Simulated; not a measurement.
# KCo, PBE: a self-consistent calculation at fixed positions

Program: an electronic-structure code (development build), plane waves with its own PAW datasets. The cell is a known structure type with other elements put in, at an estimated volume. It was generated, and needn't be a real material.

## Input

Lengths are in Å, energies in eV and positions fractional. Keys for the starting density, mixing and convergence are left out.

```yaml
crystal:
  lattice:
    - [3.520697, 0.0, 0.0]
    - [0.0, 3.520697, 0.0]
    - [0.0, 0.0, 3.520697]
  atoms:
    - { symbol: K, position: [0.0, 0.0, 0.0] }
    - { symbol: Co, position: [0.5, 0.5, 0.5] }
kpoints:
  mp_grid: { grid: [5, 5, 5], shift: [0.5, 0.5, 0.5] }
magnetization:
  spin_polarized: false
scf:
  occupations: { method: fermi_dirac, width: 0.0225 }
  lower_state_search: "off"
hamiltonian:
  pseudopotentials: { kind: paw }
  xc: pbe
basis:
  ecutwfc: 420
```

## Result

- Free energy: -6660.2127 eV per cell, -3330.1064 eV per atom (its zero depends on the PAW datasets)
- Energy extrapolated to zero smearing: -6660.2030 eV per cell
- Valence electrons: 26
- k-points at the start of the run: 10
- Spin: not polarised

Electrons near each atom are the smooth valence density's integral over a sphere (radii in Å: K 1.40, Co 1.39). The spheres may overlap, only waves up to 11 Å⁻¹ are summed, and the values aren't ionic charges.

| Atom | Electrons |
|---|---|
| K 1 | 7.95 |
| Co 2 | 16.06 |

Long-wave Fourier components of the smooth valence density, as its integral over the cell times exp(-iG·r), in electrons:

| h k l | d, Å | Re | Im |
|---|---|---|---|
| 0 0 1 | 3.521 | -7.83 | 0.00 |
| 0 1 0 | 3.521 | -7.83 | 0.00 |
| 1 0 0 | 3.521 | -7.83 | 0.00 |
| 0 1 1 | 2.490 | 15.4 | 0.00 |
| 0 1 -1 | 2.490 | 15.4 | 0.00 |
| 1 0 1 | 2.490 | 15.4 | 0.00 |
| 1 0 -1 | 2.490 | 15.4 | 0.00 |
| 1 1 0 | 2.490 | 15.4 | 0.00 |
| 1 -1 0 | 2.490 | 15.4 | 0.00 |
| 1 1 1 | 2.033 | -6.70 | 0.00 |
| 1 1 -1 | 2.033 | -6.70 | 0.00 |
| 1 -1 1 | 2.033 | -6.70 | 0.00 |
| 1 -1 -1 | 2.033 | -6.70 | 0.00 |
| 0 0 2 | 1.760 | 10.8 | 0.00 |

This state isn't known to be the ground state.
